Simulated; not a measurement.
# Se4Ta4Sb2, r2SCAN: a self-consistent calculation at fixed positions

Program: an electronic-structure code (development build), plane waves with its own PAW datasets. The cell is a known structure type with other elements put in, at an estimated volume. It was generated, and needn't be a real material.

## Input

Lengths are in Å, energies in eV and positions fractional. Keys for the starting density, mixing and convergence are left out.

```yaml
crystal:
  lattice:
    - [6.706493, 0.0, 0.0]
    - [0.0, 3.278765, 0.0]
    - [-2.566492, 0.0, 9.290356]
  atoms:
    - { symbol: Se, position: [0.2783, 0.25, 0.9891] }
    - { symbol: Se, position: [0.7217, 0.75, 0.0109] }
    - { symbol: Ta, position: [0.6645, 0.25, 0.4802] }
    - { symbol: Ta, position: [0.3355, 0.75, 0.5198] }
    - { symbol: Sb, position: [0.9971, 0.25, 0.3378] }
    - { symbol: Sb, position: [0.0029, 0.75, 0.6622] }
    - { symbol: Se, position: [0.526, 0.25, 0.6933] }
    - { symbol: Se, position: [0.474, 0.75, 0.3067] }
    - { symbol: Ta, position: [0.8943, 0.25, 0.8857] }
    - { symbol: Ta, position: [0.1057, 0.75, 0.1143] }
kpoints:
  mp_grid: { grid: [3, 6, 2], shift: [0.5, 0.5, 0.0] }
magnetization:
  spin_polarized: false
scf:
  occupations: { method: methfessel_paxton, width: 0.1918 }
  lower_state_search: "off"
hamiltonian:
  pseudopotentials: { kind: paw }
  xc: r2scan
basis:
  ecutwfc: 500
```

## Result

- Free energy: -74693.2022 eV per cell, -7469.3202 eV per atom (its zero depends on the PAW datasets)
- Energy extrapolated to zero smearing: -74693.2019 eV per cell
- Valence electrons: 146
- k-points at the start of the run: 12
- Spin: not polarised

Electrons near each atom are the smooth valence density's integral over a sphere (radii in Å: Se 1.40, Ta 1.40, Sb 1.40). The spheres may overlap, only waves up to 11 Å⁻¹ are summed, and the values aren't ionic charges.

| Atom | Electrons |
|---|---|
| Se 1 | 15.33 |
| Se 2 | 15.33 |
| Ta 3 | 11.48 |
| Ta 4 | 11.48 |
| Sb 5 | 13.25 |
| Sb 6 | 13.25 |
| Se 7 | 15.53 |
| Se 8 | 15.53 |
| Ta 9 | 11.46 |
| Ta 10 | 11.46 |

Long-wave Fourier components of the smooth valence density, as its integral over the cell times exp(-iG·r), in electrons:

| h k l | d, Å | Re | Im |
|---|---|---|---|
| 0 0 1 | 9.290 | -0.58 | 0.00 |
| 1 0 0 | 6.464 | -1.58 | 0.00 |
| 1 0 -1 | 6.126 | 23.6 | 0.00 |
| 1 0 1 | 4.747 | 5.89 | 0.00 |
| 0 0 2 | 4.645 | 16.9 | 0.00 |
| 1 0 -2 | 4.363 | 6.69 | 0.00 |
| 1 0 2 | 3.371 | -8.10 | 0.00 |
| 2 0 -1 | 3.341 | -25.9 | 0.00 |
| 2 0 0 | 3.232 | 15.8 | 0.00 |
| 1 0 -3 | 3.137 | -7.60 | 0.00 |
| 0 0 3 | 3.097 | 39.3 | 0.00 |
| 0 1 1 | 3.092 | 13.9 | 0.00 |
| 0 1 -1 | 3.092 | -13.9 | 0.00 |
| 2 0 -2 | 3.063 | -33.8 | 0.00 |

This state isn't known to be the ground state.
